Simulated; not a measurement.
# YPt3, PBEsol: a self-consistent calculation at fixed positions

Program: an electronic-structure code (development build), plane waves with its own PAW datasets. The cell is a known structure type with other elements put in, at an estimated volume. It was generated, and needn't be a real material.

## Input

Lengths are in Å, energies in eV and positions fractional. Keys for the starting density, mixing and convergence are left out.

```yaml
crystal:
  lattice:
    - [4.177136, 0.0, 0.0]
    - [0.0, 4.177136, 0.0]
    - [0.0, 0.0, 4.177136]
  atoms:
    - { symbol: "Y", position: [0.0, 0.0, 0.0] }
    - { symbol: Pt, position: [0.0, 0.5, 0.5] }
    - { symbol: Pt, position: [0.5, 0.0, 0.5] }
    - { symbol: Pt, position: [0.5, 0.5, 0.0] }
kpoints:
  mp_grid: { grid: [4, 4, 4], shift: [0.5, 0.5, 0.5] }
magnetization:
  spin_polarized: false
scf:
  occupations: { method: cold, width: 0.0164 }
  lower_state_search: "off"
hamiltonian:
  pseudopotentials: { kind: paw }
  xc: pbesol
basis:
  ecutwfc: 420
```

## Result

- Free energy: -40950.3432 eV per cell, -10237.5858 eV per atom (its zero depends on the PAW datasets)
- Energy extrapolated to zero smearing: -40950.3435 eV per cell
- Valence electrons: 65
- k-points at the start of the run: 4
- Spin: not polarised

Electrons near each atom are the smooth valence density's integral over a sphere (radii in Å: Y 1.40, Pt 1.40). The spheres may overlap, only waves up to 11 Å⁻¹ are summed, and the values aren't ionic charges.

| Atom | Electrons |
|---|---|
| Y 1 | 9.04 |
| Pt 2 | 16.90 |
| Pt 3 | 16.90 |
| Pt 4 | 16.90 |

Long-wave Fourier components of the smooth valence density, as its integral over the cell times exp(-iG·r), in electrons:

| h k l | d, Å | Re | Im |
|---|---|---|---|
| 0 0 1 | 4.177 | -6.54 | 0.00 |
| 0 1 0 | 4.177 | -6.54 | 0.00 |
| 1 0 0 | 4.177 | -6.54 | 0.00 |
| 0 1 1 | 2.954 | -5.53 | 0.00 |
| 0 1 -1 | 2.954 | -5.53 | 0.00 |
| 1 0 1 | 2.954 | -5.53 | 0.00 |
| 1 0 -1 | 2.954 | -5.53 | 0.00 |
| 1 1 0 | 2.954 | -5.53 | 0.00 |
| 1 -1 0 | 2.954 | -5.53 | 0.00 |
| 1 1 1 | 2.412 | 29.3 | 0.00 |
| 1 1 -1 | 2.412 | 29.3 | 0.00 |
| 1 -1 1 | 2.412 | 29.3 | 0.00 |
| 1 -1 -1 | 2.412 | 29.3 | 0.00 |
| 0 0 2 | 2.089 | 23.6 | 0.00 |

This state isn't known to be the ground state.
